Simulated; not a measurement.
# Tb4Ti2Ni4, PBE: a self-consistent calculation at fixed positions

Program: an electronic-structure code (development build), plane waves with its own PAW datasets. The cell is a known structure type with other elements put in, at an estimated volume. It was generated, and needn't be a real material.

## Input

Lengths are in Å, energies in eV and positions fractional. Keys for the starting density, mixing and convergence are left out.

```yaml
crystal:
  lattice:
    - [7.22349691, 0.0, 0.0]
    - [0.0, 7.22349691, 0.0]
    - [0.0, 0.0, 3.44228207]
  atoms:
    - { symbol: Tb, position: [0.1651, 0.6651, 0.5], spin: 6.0 }
    - { symbol: Tb, position: [0.3349, 0.1651, 0.5], spin: -6.0 }
    - { symbol: Tb, position: [0.8349, 0.3349, 0.5], spin: 6.0 }
    - { symbol: Tb, position: [0.6651, 0.8349, 0.5], spin: -6.0 }
    - { symbol: Ti, position: [0.0, 0.0, 0.0], spin: 1.0 }
    - { symbol: Ti, position: [0.5, 0.5, 0.0], spin: -1.0 }
    - { symbol: Ni, position: [0.3766, 0.8766, 0.0], spin: 2.0 }
    - { symbol: Ni, position: [0.1234, 0.3766, 0.0], spin: -2.0 }
    - { symbol: Ni, position: [0.6234, 0.1234, 0.0], spin: 2.0 }
    - { symbol: Ni, position: [0.8766, 0.6234, 0.0], spin: -2.0 }
kpoints:
  mp_grid: { grid: [3, 3, 5], shift: [0.0, 0.0, 0.0] }
magnetization:
  spin_polarized: true
scf:
  occupations: { method: cold, width: 0.2605 }
hamiltonian:
  pseudopotentials: { kind: paw }
  xc: pbe
basis:
  ecutwfc: 420
```

## Result

- Free energy: -68134.4569 eV per cell, -6813.4457 eV per atom (its zero depends on the PAW datasets)
- Energy extrapolated to zero smearing: -68134.3495 eV per cell
- Valence electrons: 172
- k-points at the start of the run: 15
- Spin: collinear
- Total spin moment of the cell: about 0.0 μB

Electrons near each atom are the smooth valence density's integral over a sphere (radii in Å: Tb 1.40, Ti 1.40, Ni 1.38). The spheres may overlap, only waves up to 11 Å⁻¹ are summed, and the values aren't ionic charges. The spin moments are the program's own, from other spheres that don't overlap.

| Atom | Electrons | Spin moment, μB |
|---|---|---|
| Tb 1 | 17.01 | 5.97 |
| Tb 2 | 17.01 | -5.97 |
| Tb 3 | 17.01 | 5.97 |
| Tb 4 | 17.01 | -5.97 |
| Ti 5 | 10.69 | 0.00 |
| Ti 6 | 10.69 | 0.00 |
| Ni 7 | 17.80 | -0.01 |
| Ni 8 | 17.80 | 0.01 |
| Ni 9 | 17.80 | -0.01 |
| Ni 10 | 17.80 | 0.01 |

Long-wave Fourier components of the smooth valence density, as its integral over the cell times exp(-iG·r), in electrons:

| h k l | d, Å | Re | Im |
|---|---|---|---|
| 1 1 0 | 5.108 | -29.5 | 0.00 |
| 1 -1 0 | 5.108 | -29.5 | 0.00 |
| 0 2 0 | 3.612 | -7.60 | 0.00 |
| 2 0 0 | 3.612 | -7.60 | 0.00 |
| 0 0 1 | 3.442 | 23.2 | 0.00 |
| 1 2 0 | 3.230 | 2.73 | 0.00 |
| 1 -2 0 | 3.230 | -2.73 | 0.00 |
| 2 1 0 | 3.230 | -2.73 | 0.00 |
| 2 -1 0 | 3.230 | 2.73 | 0.00 |
| 1 1 1 | 2.854 | -1.83 | 0.00 |
| 1 1 -1 | 2.854 | -1.83 | 0.00 |
| 1 -1 1 | 2.854 | -1.83 | 0.00 |
| 1 -1 -1 | 2.854 | -1.83 | 0.00 |
| 2 2 0 | 2.554 | 21.9 | 0.00 |

This state isn't known to be the ground state. An open f shell has many self-consistent states, and a run often ends in a higher one.
